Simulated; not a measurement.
# La4Fe2InSn4, r2SCAN: a self-consistent calculation at fixed positions

Program: an electronic-structure code (development build), plane waves with its own PAW datasets. The cell is a known structure type with other elements put in, then strained and with its atoms displaced. It was generated, and needn't be a real material.

## Input

Lengths are in Å, energies in eV and positions fractional. Keys for the starting density, mixing and convergence are left out.

```yaml
crystal:
  lattice:
    - [0.000268, 4.552548, 0.001254]
    - [8.447264, -2.275779, -0.007006]
    - [2.245725, -0.001872, -7.289899]
  atoms:
    - { symbol: La, position: [0.347353, 0.688727, 0.951136] }
    - { symbol: La, position: [0.596498, 0.299614, 0.079816] }
    - { symbol: La, position: [0.54962, 0.186915, 0.60477] }
    - { symbol: La, position: [0.422376, 0.831323, 0.367072] }
    - { symbol: Fe, position: [0.243283, 0.426427, 0.388558] }
    - { symbol: Fe, position: [0.787815, 0.545986, 0.617788] }
    - { symbol: In, position: [0.930575, 0.012431, 0.969529] }
    - { symbol: Sn, position: [0.043745, 0.131191, 0.366643] }
    - { symbol: Sn, position: [0.929405, 0.844534, 0.652939] }
    - { symbol: Sn, position: [0.228408, 0.412601, 0.708182] }
    - { symbol: Sn, position: [0.813989, 0.587537, 0.267118] }
kpoints:
  mp_grid: { grid: [4, 3, 3], shift: [0.5, 0.5, 0.0] }
magnetization:
  spin_polarized: false
scf:
  occupations: { method: gaussian, width: 0.0637 }
  lower_state_search: "off"
hamiltonian:
  pseudopotentials: { kind: paw }
  xc: r2scan
basis:
  ecutwfc: 500
```

## Result

- Free energy: -63800.2352 eV per cell, -5800.0214 eV per atom (its zero depends on the PAW datasets)
- Energy extrapolated to zero smearing: -63800.2301 eV per cell
- Valence electrons: 145
- k-points at the start of the run: 18
- Spin: not polarised

Electrons near each atom are the smooth valence density's integral over a sphere (radii in Å: La 1.40, Fe 1.40, In 1.40, Sn 1.40). The spheres may overlap, only waves up to 11 Å⁻¹ are summed, and the values aren't ionic charges.

| Atom | Electrons |
|---|---|
| La 1 | 8.21 |
| La 2 | 8.20 |
| La 3 | 8.32 |
| La 4 | 8.21 |
| Fe 5 | 15.77 |
| Fe 6 | 15.67 |
| In 7 | 11.42 |
| Sn 8 | 12.58 |
| Sn 9 | 12.49 |
| Sn 10 | 12.56 |
| Sn 11 | 12.49 |

Long-wave Fourier components of the smooth valence density, as its integral over the cell times exp(-iG·r), in electrons:

| h k l | d, Å | Re | Im |
|---|---|---|---|
| 0 1 0 | 8.071 | -20.6 | -2.89 |
| 0 0 1 | 7.288 | -28.2 | 0.50 |
| 0 1 1 | 6.436 | 9.96 | 4.00 |
| 0 1 -1 | 4.756 | 20.9 | 3.43 |
| 1 0 0 | 4.382 | 16.9 | 2.06 |
| 1 -1 0 | 4.381 | 23.7 | 0.79 |
| 0 2 1 | 4.077 | -18.8 | -2.96 |
| 0 2 0 | 4.036 | 16.4 | 1.28 |
| 1 -1 -1 | 3.896 | -12.6 | 1.46 |
| 1 0 1 | 3.895 | -11.0 | 6.85 |
| 0 1 2 | 3.764 | 19.3 | 4.74 |
| 0 0 2 | 3.644 | -2.42 | -0.30 |
| 1 0 -1 | 3.630 | -1.27 | 1.59 |
| 1 -1 1 | 3.628 | -0.56 | 6.55 |

This state isn't known to be the ground state.
